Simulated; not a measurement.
# Cd2Br4La2O2F2, r2SCAN: a self-consistent calculation at fixed positions

Program: an electronic-structure code (development build), plane waves with its own PAW datasets. The cell is a stack of two films. It was generated, and needn't be a real material.

## Input

Lengths are in Å, energies in eV and positions fractional. Keys for the starting density, mixing and convergence are left out.

```yaml
crystal:
  lattice:
    - [3.95875, 0.011855, -0.018645]
    - [-1.998878, -6.586244, 0.102608]
    - [-0.048537, -0.147586, 10.298063]
  atoms:
    - { symbol: Cd, position: [0.319702, 0.254068, 0.156788] }
    - { symbol: Cd, position: [0.748554, 0.12939, 0.476506] }
    - { symbol: Br, position: [0.735893, 0.981456, 0.231036] }
    - { symbol: Br, position: [0.159066, 0.865925, 0.527601] }
    - { symbol: Br, position: [0.949554, 0.502766, 0.062491] }
    - { symbol: Br, position: [0.445453, 0.394917, 0.391339] }
    - { symbol: La, position: [0.749533, 0.53281, 0.657519] }
    - { symbol: La, position: [0.905647, 0.002241, 0.826995] }
    - { symbol: O, position: [0.497779, 0.138078, 0.711071] }
    - { symbol: O, position: [0.224042, 0.39193, 0.781628] }
    - { symbol: F, position: [0.478699, 0.975135, 0.973142] }
    - { symbol: F, position: [0.826245, 0.68642, 0.879463] }
kpoints:
  mp_grid: { grid: [5, 3, 2], shift: [0.0, 0.5, 0.0] }
magnetization:
  spin_polarized: false
scf:
  occupations: { method: gaussian, width: 0.2721 }
  lower_state_search: "off"
hamiltonian:
  pseudopotentials: { kind: paw }
  xc: r2scan
basis:
  ecutwfc: 500
```

## Result

- Free energy: -43005.1914 eV per cell, -3583.7660 eV per atom (its zero depends on the PAW datasets)
- Energy extrapolated to zero smearing: -43005.1896 eV per cell
- Valence electrons: 116
- k-points at the start of the run: 16
- Spin: not polarised

Electrons near each atom are the smooth valence density's integral over a sphere (radii in Å: Cd 1.40, Br 1.40, La 1.40, O 0.95, F 0.96). The spheres may overlap, only waves up to 11 Å⁻¹ are summed, and the values aren't ionic charges.

| Atom | Electrons |
|---|---|
| Cd 1 | 18.61 |
| Cd 2 | 18.67 |
| Br 3 | 6.12 |
| Br 4 | 6.29 |
| Br 5 | 6.07 |
| Br 6 | 6.21 |
| La 7 | 8.20 |
| La 8 | 8.27 |
| O 9 | 5.59 |
| O 10 | 5.54 |
| F 11 | 6.73 |
| F 12 | 6.77 |

Long-wave Fourier components of the smooth valence density, as its integral over the cell times exp(-iG·r), in electrons:

| h k l | d, Å | Re | Im |
|---|---|---|---|
| 0 0 1 | 10.295 | -2.07 | 3.75 |
| 0 1 0 | 6.578 | 14.5 | -28.9 |
| 0 1 1 | 5.616 | -22.5 | 4.28 |
| 0 1 -1 | 5.473 | 9.78 | 8.83 |
| 0 0 2 | 5.147 | 3.38 | -4.80 |
| 0 1 2 | 4.111 | -2.25 | 13.0 |
| 0 1 -2 | 3.999 | 23.4 | -3.11 |
| 1 -1 0 | 3.797 | 4.42 | -4.48 |
| 1 0 0 | 3.785 | -7.66 | 10.0 |
| 1 -1 -1 | 3.582 | 8.72 | -1.31 |
| 1 0 -1 | 3.553 | 10.5 | -23.1 |
| 1 0 1 | 3.551 | -10.4 | -8.56 |
| 1 -1 1 | 3.542 | 16.4 | -11.9 |
| 0 0 3 | 3.432 | -27.0 | -10.4 |

This state isn't known to be the ground state.
